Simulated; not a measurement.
# Fe3Si2Ho2, PBEsol: a self-consistent calculation at fixed positions

Program: an electronic-structure code (development build), plane waves with its own PAW datasets. The cell is a known structure type with other elements put in, then strained and with its atoms displaced. It was generated, and needn't be a real material.

## Input

Lengths are in Å, energies in eV and positions fractional. Keys for the starting density, mixing and convergence are left out.

```yaml
crystal:
  lattice:
    - [-0.04671, 3.899262, -0.006036]
    - [4.977759, -2.008331, 0.046377]
    - [1.153823, -0.004634, -6.340842]
  atoms:
    - { symbol: Fe, position: [0.333862, 0.646438, 0.872493] }
    - { symbol: Fe, position: [0.709721, 0.424655, 0.10799] }
    - { symbol: Si, position: [0.041916, 0.146817, 0.375501] }
    - { symbol: Si, position: [0.858278, 0.793666, 0.619443] }
    - { symbol: Fe, position: [0.969636, 0.017108, 0.996615] }
    - { symbol: Ho, position: [0.628938, 0.22574, 0.656678] }
    - { symbol: Ho, position: [0.414155, 0.769119, 0.298149] }
  symmetry: { detect: false, time_reversal: true }
kpoints:
  mp_grid: { grid: [5, 4, 3], shift: [0.0, 0.0, 0.5] }
magnetization:
  spin_polarized: true
scf:
  occupations: { method: fermi_dirac }
  lower_state_search: "off"
hamiltonian:
  pseudopotentials: { kind: paw }
  xc: pbesol
basis:
  ecutwfc: 420
```

## Result

- Free energy: -37005.0344 eV per cell, -5286.4335 eV per atom (its zero depends on the PAW datasets)
- Energy extrapolated to zero smearing: -37004.8325 eV per cell
- Valence electrons: 98
- k-points at the start of the run: 31
- Spin: collinear
- Total spin moment of the cell: about 14.1 μB

Electrons near each atom are the smooth valence density's integral over a sphere (radii in Å: Fe 1.40, Si 1.40, Ho 1.40). The spheres may overlap, only waves up to 11 Å⁻¹ are summed, and the values aren't ionic charges. The spin moments are the program's own, from other spheres that don't overlap.

| Atom | Electrons | Spin moment, μB |
|---|---|---|
| Fe 1 | 15.49 | 2.30 |
| Fe 2 | 15.31 | 2.58 |
| Si 3 | 3.77 | -0.02 |
| Si 4 | 3.73 | -0.03 |
| Fe 5 | 15.39 | 2.42 |
| Ho 6 | 19.05 | 3.63 |
| Ho 7 | 19.10 | 3.63 |

Long-wave Fourier components of the smooth valence density, as its integral over the cell times exp(-iG·r), in electrons:

| h k l | d, Å | Re | Im |
|---|---|---|---|
| 0 0 1 | 6.351 | 16.1 | -0.70 |
| 0 1 0 | 4.881 | -0.04 | 3.76 |
| 0 1 1 | 4.234 | 10.1 | 6.64 |
| 1 -1 0 | 3.651 | -14.4 | 6.88 |
| 1 0 0 | 3.591 | -17.9 | 7.80 |
| 0 1 -1 | 3.586 | -18.4 | 3.19 |
| 1 -1 -1 | 3.252 | 10.4 | 5.77 |
| 1 0 1 | 3.217 | 10.8 | 0.91 |
| 0 0 2 | 3.175 | -2.82 | -4.17 |
| 1 -1 1 | 3.085 | 16.1 | 0.33 |
| 1 0 -1 | 3.042 | 13.9 | -0.80 |
| 0 1 2 | 2.897 | -24.3 | -5.41 |
| 1 -2 0 | 2.528 | 39.2 | 7.02 |
| 0 1 -2 | 2.476 | 35.0 | -9.74 |

This state isn't known to be the ground state. An open f shell has many self-consistent states, and a run often ends in a higher one.
